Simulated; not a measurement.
# Nd2Pd2As2, PBE: a self-consistent calculation at fixed positions

Program: an electronic-structure code (development build), plane waves with its own PAW datasets. The cell is a known structure type with other elements put in, then strained and with its atoms displaced. It was generated, and needn't be a real material.

## Input

Lengths are in Å, energies in eV and positions fractional. Keys for the starting density, mixing and convergence are left out.

```yaml
crystal:
  lattice:
    - [2.028053, 3.457296, -0.105029]
    - [-2.2425, 3.581107, -0.06416]
    - [-0.074361, -0.177736, 7.90784]
  atoms:
    - { symbol: Nd, position: [0.995611, 0.012816, 0.491118] }
    - { symbol: Nd, position: [0.971376, 0.02385, 0.000128] }
    - { symbol: Pd, position: [0.675717, 0.663921, 0.739708] }
    - { symbol: Pd, position: [0.342806, 0.343645, 0.249298] }
    - { symbol: As, position: [0.329905, 0.34673, 0.744101] }
    - { symbol: As, position: [0.676631, 0.657519, 0.226618] }
kpoints:
  mp_grid: { grid: [5, 5, 3], shift: [0.5, 0.0, 0.5] }
magnetization:
  spin_polarized: false
scf:
  occupations: { method: fermi_dirac }
  lower_state_search: "off"
hamiltonian:
  pseudopotentials: { kind: paw }
  xc: pbe
basis:
  ecutwfc: 420
```

## Result

- Free energy: -38322.8750 eV per cell, -6387.1458 eV per atom (its zero depends on the PAW datasets)
- Energy extrapolated to zero smearing: -38322.2707 eV per cell
- Valence electrons: 94
- k-points at the start of the run: 38
- Spin: not polarised

Electrons near each atom are the smooth valence density's integral over a sphere (radii in Å: Nd 1.40, Pd 1.40, As 1.40). The spheres may overlap, only waves up to 11 Å⁻¹ are summed, and the values aren't ionic charges.

| Atom | Electrons |
|---|---|
| Nd 1 | 11.57 |
| Nd 2 | 11.59 |
| Pd 3 | 17.66 |
| Pd 4 | 17.69 |
| As 5 | 14.53 |
| As 6 | 14.56 |

Long-wave Fourier components of the smooth valence density, as its integral over the cell times exp(-iG·r), in electrons:

| h k l | d, Å | Re | Im |
|---|---|---|---|
| 0 0 1 | 7.900 | 0.55 | -0.58 |
| 0 0 2 | 3.950 | -33.1 | -5.24 |
| 0 1 0 | 3.746 | -10.8 | -1.42 |
| 1 0 0 | 3.551 | -7.78 | 2.64 |
| 1 1 0 | 3.512 | -6.93 | 1.17 |
| 0 1 -1 | 3.394 | 3.29 | 0.60 |
| 0 1 1 | 3.376 | -3.88 | 0.19 |
| 1 0 -1 | 3.291 | 2.40 | 1.69 |
| 1 1 -1 | 3.267 | -3.48 | 1.26 |
| 1 0 1 | 3.190 | -2.86 | 2.46 |
| 1 1 1 | 3.154 | 2.96 | -1.96 |
| 0 1 -2 | 2.727 | 30.2 | -4.63 |
| 0 1 2 | 2.709 | 35.7 | 1.95 |
| 1 0 -2 | 2.697 | 27.3 | -2.05 |

This state isn't known to be the ground state.
